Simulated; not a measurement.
# Zn2C2O6, PBE: a self-consistent calculation at fixed positions

Program: an electronic-structure code (development build), plane waves with its own PAW datasets. The cell is strained, with displaced atoms. It was generated, and needn't be a real material.

## Input

Lengths are in Å, energies in eV and positions fractional. Keys for the starting density, mixing and convergence are left out.

```yaml
crystal:
  lattice:
    - [4.655856, -0.001263, -0.08034]
    - [-2.329022, 3.933771, 0.047811]
    - [-2.414771, 1.321175, 5.067417]
  atoms:
    - { symbol: Zn, position: [0.010386, 0.038945, 0.989783] }
    - { symbol: Zn, position: [0.508064, 0.499102, 0.483947] }
    - { symbol: C, position: [0.24694, 0.731242, 0.758762] }
    - { symbol: C, position: [0.730884, 0.251231, 0.239383] }
    - { symbol: O, position: [0.541004, 0.752327, 0.744554] }
    - { symbol: O, position: [0.239233, 0.029191, 0.75713] }
    - { symbol: O, position: [0.97362, 0.457594, 0.753525] }
    - { symbol: O, position: [0.457415, 0.250928, 0.252222] }
    - { symbol: O, position: [0.751446, 0.979011, 0.247388] }
    - { symbol: O, position: [0.019472, 0.515944, 0.258026] }
kpoints:
  mp_grid: { grid: [5, 5, 4], shift: [0.5, 0.0, 0.0] }
magnetization:
  spin_polarized: false
scf:
  occupations: { method: fermi_dirac }
  lower_state_search: "off"
hamiltonian:
  pseudopotentials: { kind: paw }
  xc: pbe
basis:
  ecutwfc: 420
```

## Result

- Free energy: -10542.7529 eV per cell, -1054.2753 eV per atom (its zero depends on the PAW datasets)
- Energy extrapolated to zero smearing: -10542.7529 eV per cell
- Valence electrons: 68
- k-points at the start of the run: 51
- Spin: not polarised

Electrons near each atom are the smooth valence density's integral over a sphere (radii in Å: Zn 1.40, C 1.06, O 0.95). The spheres may overlap, only waves up to 11 Å⁻¹ are summed, and the values aren't ionic charges.

| Atom | Electrons |
|---|---|
| Zn 1 | 11.78 |
| Zn 2 | 11.53 |
| C 3 | 5.53 |
| C 4 | 6.00 |
| O 5 | 5.87 |
| O 6 | 5.86 |
| O 7 | 6.08 |
| O 8 | 6.00 |
| O 9 | 6.01 |
| O 10 | 6.01 |

Long-wave Fourier components of the smooth valence density, as the integral over the cell of the density times exp(-iG·r), in electrons:

| h k l | d, Å | Re | Im |
|---|---|---|---|
| 0 0 1 | 5.022 | 0.32 | -0.38 |
| 1 -1 -1 | 3.902 | 0.72 | 1.86 |
| 1 0 0 | 3.844 | 0.37 | 0.01 |
| 0 1 0 | 3.802 | -0.42 | -3.39 |
| 1 0 -1 | 3.577 | 7.57 | -3.16 |
| 0 1 1 | 3.492 | 7.25 | -0.88 |
| 1 -1 0 | 3.492 | 7.98 | 1.77 |
| 1 -1 -2 | 2.789 | 23.2 | -1.70 |
| 0 1 -1 | 2.715 | 24.8 | -3.32 |
| 1 0 1 | 2.707 | 24.3 | 0.76 |
| 0 0 2 | 2.511 | -11.7 | 3.11 |
| 1 0 -2 | 2.441 | -1.17 | -0.49 |
| 0 1 2 | 2.397 | 0.33 | -1.90 |
| 1 -1 1 | 2.373 | -0.79 | 1.57 |

This state isn't known to be the ground state.
